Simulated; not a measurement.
# P8Pa6, r2SCAN: a self-consistent calculation at fixed positions

Program: an electronic-structure code (development build), plane waves with its own PAW datasets. The cell matches entry 1539336 of the Crystallography Open Database, at 1.046 times its volume per atom.

## Input

Lengths are in Å, energies in eV and positions fractional. Keys for the starting density, mixing and convergence are left out.

```yaml
crystal:
  lattice:
    - [-4.183772, 4.183772, 4.183772]
    - [4.183772, -4.183772, 4.183772]
    - [4.183772, 4.183772, -4.183772]
  atoms:
    - { symbol: P, position: [0.166, 0.166, 0.166] }
    - { symbol: P, position: [0.834, 0.5, 0.0] }
    - { symbol: P, position: [0.5, 0.0, 0.334] }
    - { symbol: P, position: [0.0, 0.834, 0.5] }
    - { symbol: P, position: [0.334, 0.5, 0.0] }
    - { symbol: P, position: [0.666, 0.666, 0.666] }
    - { symbol: P, position: [0.0, 0.334, 0.5] }
    - { symbol: P, position: [0.5, 0.0, 0.834] }
    - { symbol: Pa, position: [0.25, 0.625, 0.375] }
    - { symbol: Pa, position: [0.375, 0.25, 0.625] }
    - { symbol: Pa, position: [0.75, 0.875, 0.125] }
    - { symbol: Pa, position: [0.125, 0.75, 0.875] }
    - { symbol: Pa, position: [0.625, 0.375, 0.25] }
    - { symbol: Pa, position: [0.875, 0.125, 0.75] }
kpoints:
  mp_grid: { grid: [3, 3, 3], shift: [0.5, 0.5, 0.5] }
magnetization:
  spin_polarized: false
scf:
  occupations: { method: fermi_dirac }
  lower_state_search: "off"
hamiltonian:
  pseudopotentials: { kind: paw }
  xc: r2scan
basis:
  ecutwfc: 500
```

## Result

- Free energy: -88037.9322 eV per cell, -6288.4237 eV per atom (its zero depends on the PAW datasets)
- Energy extrapolated to zero smearing: -88037.6301 eV per cell
- Valence electrons: 118
- k-points at the start of the run: 4
- Spin: not polarised

Electrons near each atom are the smooth valence density's integral over a sphere (radii in Å: P 1.39, Pa 1.40). The spheres may overlap, only waves up to 11 Å⁻¹ are summed, and the values aren't ionic charges.

| Atom | Electrons |
|---|---|
| P 1 | 4.75 |
| P 2 | 4.75 |
| P 3 | 4.75 |
| P 4 | 4.75 |
| P 5 | 4.75 |
| P 6 | 4.75 |
| P 7 | 4.75 |
| P 8 | 4.75 |
| Pa 9 | 9.67 |
| Pa 10 | 9.67 |
| Pa 11 | 9.67 |
| Pa 12 | 9.67 |
| Pa 13 | 9.67 |
| Pa 14 | 9.67 |

Long-wave Fourier components of the smooth valence density, as the integral over the cell of the density times exp(-iG·r), in electrons:

| h k l | d, Å | Re | Im |
|---|---|---|---|
| 0 1 1 | 3.416 | 4.47 | 12.1 |
| 0 1 -2 | 3.416 | 4.47 | 12.1 |
| 1 0 1 | 3.416 | 4.47 | 12.1 |
| 1 0 -2 | 3.416 | -4.47 | -12.1 |
| 1 -2 0 | 3.416 | 4.47 | 12.1 |
| 1 -2 1 | 3.416 | -4.47 | -12.1 |
| 2 0 -1 | 3.416 | 4.47 | -12.1 |
| 2 -1 0 | 3.416 | -4.47 | 12.1 |
| 2 -1 -1 | 3.416 | -4.47 | 12.1 |
| 0 2 -1 | 3.416 | -4.47 | 12.1 |
| 1 1 0 | 3.416 | 4.47 | 12.1 |
| 1 1 -2 | 3.416 | -4.47 | -12.1 |
| 0 0 2 | 2.958 | -5.34 | 0.00 |
| 0 2 0 | 2.958 | -5.34 | 0.00 |

This state isn't known to be the ground state.
